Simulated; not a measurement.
# Ba2MnTeO6, a composed functional: a self-consistent calculation at fixed positions

Program: an electronic-structure code (development build), plane waves with its own PAW datasets. The cell matches entry 4003663 of the Crystallography Open Database, at 0.987 times its volume per atom.

## Input

Lengths are in Å, energies in eV and positions fractional. Keys for the starting density, mixing and convergence are left out.

```yaml
crystal:
  lattice:
    - [0.0, 4.0852128, 4.0852128]
    - [4.0852128, 0.0, 4.0852128]
    - [4.0852128, 4.0852128, 0.0]
  atoms:
    - { symbol: Ba, position: [0.25, 0.25, 0.25] }
    - { symbol: Ba, position: [0.75, 0.75, 0.75] }
    - { symbol: Mn, position: [0.0, 0.0, 0.0] }
    - { symbol: Te, position: [0.5, 0.5, 0.5] }
    - { symbol: O, position: [0.73545, 0.26455, 0.26455] }
    - { symbol: O, position: [0.26455, 0.73545, 0.26455] }
    - { symbol: O, position: [0.26455, 0.73545, 0.73545] }
    - { symbol: O, position: [0.73545, 0.26455, 0.73545] }
    - { symbol: O, position: [0.26455, 0.26455, 0.73545] }
    - { symbol: O, position: [0.73545, 0.73545, 0.26455] }
kpoints:
  mp_grid: { grid: [4, 4, 4], shift: [0.0, 0.0, 0.0] }
magnetization:
  spin_polarized: false
scf:
  occupations: { method: gaussian, width: 0.0218 }
  lower_state_search: "off"
hamiltonian:
  pseudopotentials: { kind: paw }
  xc: { exchange: { pbe: 0.13, slater: 0.87 }, correlation: lyp }
basis:
  ecutwfc: 420
```

## Result

- Free energy: -25407.1776 eV per cell, -2540.7178 eV per atom (its zero depends on the PAW datasets)
- Energy extrapolated to zero smearing: -25407.1763 eV per cell
- Valence electrons: 87
- k-points at the start of the run: 8
- Spin: not polarised

Electrons near each atom are the smooth valence density's integral over a sphere (radii in Å: Ba 1.40, Mn 1.40, Te 1.40, O 0.95). The spheres may overlap, only waves up to 11 Å⁻¹ are summed, and the values aren't ionic charges.

| Atom | Electrons |
|---|---|
| Ba 1 | 7.39 |
| Ba 2 | 7.39 |
| Mn 3 | 14.33 |
| Te 4 | 15.46 |
| O 5 | 5.68 |
| O 6 | 5.68 |
| O 7 | 5.68 |
| O 8 | 5.68 |
| O 9 | 5.68 |
| O 10 | 5.68 |

Long-wave Fourier components of the smooth valence density, as its integral over the cell times exp(-iG·r), in electrons:

| h k l | d, Å | Re | Im |
|---|---|---|---|
| 0 0 1 | 4.717 | -2.58 | 0.00 |
| 0 1 0 | 4.717 | -2.58 | 0.00 |
| 1 0 0 | 4.717 | -2.58 | 0.00 |
| 1 1 1 | 4.717 | -2.58 | 0.00 |
| 0 1 1 | 4.085 | 23.1 | 0.00 |
| 1 0 1 | 4.085 | 23.1 | 0.00 |
| 1 1 0 | 4.085 | 23.1 | 0.00 |
| 0 1 -1 | 2.889 | 16.8 | 0.00 |
| 1 0 -1 | 2.889 | 16.8 | 0.00 |
| 1 1 2 | 2.889 | 16.8 | 0.00 |
| 1 2 1 | 2.889 | 16.8 | 0.00 |
| 1 -1 0 | 2.889 | 16.8 | 0.00 |
| 2 1 1 | 2.889 | 16.8 | 0.00 |
| 0 1 2 | 2.463 | 2.07 | 0.00 |

This state isn't known to be the ground state.
